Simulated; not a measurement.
# K4O4C6, PBE: a self-consistent calculation at fixed positions

Program: an electronic-structure code (development build), plane waves with its own PAW datasets. The cell is a known structure type with other elements put in, then strained and with its atoms displaced. It was generated, and needn't be a real material.

## Input

Lengths are in Å, energies in eV and positions fractional. Keys for the starting density, mixing and convergence are left out.

```yaml
crystal:
  lattice:
    - [4.008442, 4.029621, 3.687143]
    - [3.957137, -3.803064, 3.481452]
    - [1.360088, -0.168072, -6.949946]
  atoms:
    - { symbol: K, position: [0.071981, 0.793012, 0.736716] }
    - { symbol: K, position: [0.706746, 0.434644, 0.773594] }
    - { symbol: K, position: [0.931404, 0.189013, 0.281266] }
    - { symbol: K, position: [0.306466, 0.571719, 0.243459] }
    - { symbol: O, position: [0.724244, 0.046842, 0.862089] }
    - { symbol: O, position: [0.424776, 0.784394, 0.655809] }
    - { symbol: O, position: [0.276143, 0.956145, 0.166207] }
    - { symbol: O, position: [0.55699, 0.225432, 0.349529] }
    - { symbol: C, position: [0.480374, 0.978368, 0.750254] }
    - { symbol: C, position: [0.511035, 0.032248, 0.268364] }
    - { symbol: C, position: [0.278405, 0.180381, 0.692604] }
    - { symbol: C, position: [0.697418, 0.775379, 0.268689] }
    - { symbol: C, position: [0.088596, 0.347211, 0.724298] }
    - { symbol: C, position: [0.901098, 0.630665, 0.265332] }
kpoints:
  mp_grid: { grid: [3, 3, 3], shift: [0.0, 0.0, 0.0] }
magnetization:
  spin_polarized: false
scf:
  occupations: { method: fermi_dirac }
  lower_state_search: "off"
hamiltonian:
  pseudopotentials: { kind: paw }
  xc: pbe
basis:
  ecutwfc: 420
```

## Result

- Free energy: -9919.9562 eV per cell, -708.5683 eV per atom (its zero depends on the PAW datasets)
- Energy extrapolated to zero smearing: -9919.9562 eV per cell
- Valence electrons: 84
- k-points at the start of the run: 14
- Spin: not polarised

Electrons near each atom are the smooth valence density's integral over a sphere (radii in Å: K 1.40, O 0.95, C 1.06). The spheres may overlap, only waves up to 11 Å⁻¹ are summed, and the values aren't ionic charges.

| Atom | Electrons |
|---|---|
| K 1 | 7.87 |
| K 2 | 7.88 |
| K 3 | 7.91 |
| K 4 | 7.88 |
| O 5 | 5.54 |
| O 6 | 5.93 |
| O 7 | 5.57 |
| O 8 | 5.96 |
| C 9 | 4.57 |
| C 10 | 4.59 |
| C 11 | 3.93 |
| C 12 | 3.85 |
| C 13 | 3.70 |
| C 14 | 3.74 |

Long-wave Fourier components of the smooth valence density, as its integral over the cell times exp(-iG·r), in electrons:

| h k l | d, Å | Re | Im |
|---|---|---|---|
| 0 0 1 | 6.074 | -3.48 | -0.66 |
| 1 0 0 | 6.024 | -5.44 | -0.63 |
| 0 1 0 | 5.895 | 8.21 | 0.14 |
| 1 0 -1 | 5.343 | 4.61 | 0.96 |
| 1 1 -1 | 5.151 | -2.25 | 1.27 |
| 0 1 -1 | 5.078 | 6.11 | 1.07 |
| 1 1 0 | 4.596 | 4.26 | -2.08 |
| 1 -1 0 | 3.912 | -13.8 | -0.99 |
| 0 1 1 | 3.701 | -0.70 | 1.18 |
| 1 0 1 | 3.668 | 0.00 | 3.22 |
| 1 1 -2 | 3.486 | 12.7 | 0.56 |
| 1 -1 -1 | 3.335 | -5.63 | 1.56 |
| 2 1 -1 | 3.302 | 23.8 | 1.25 |
| 1 -1 1 | 3.245 | 5.44 | -1.53 |

This state isn't known to be the ground state.
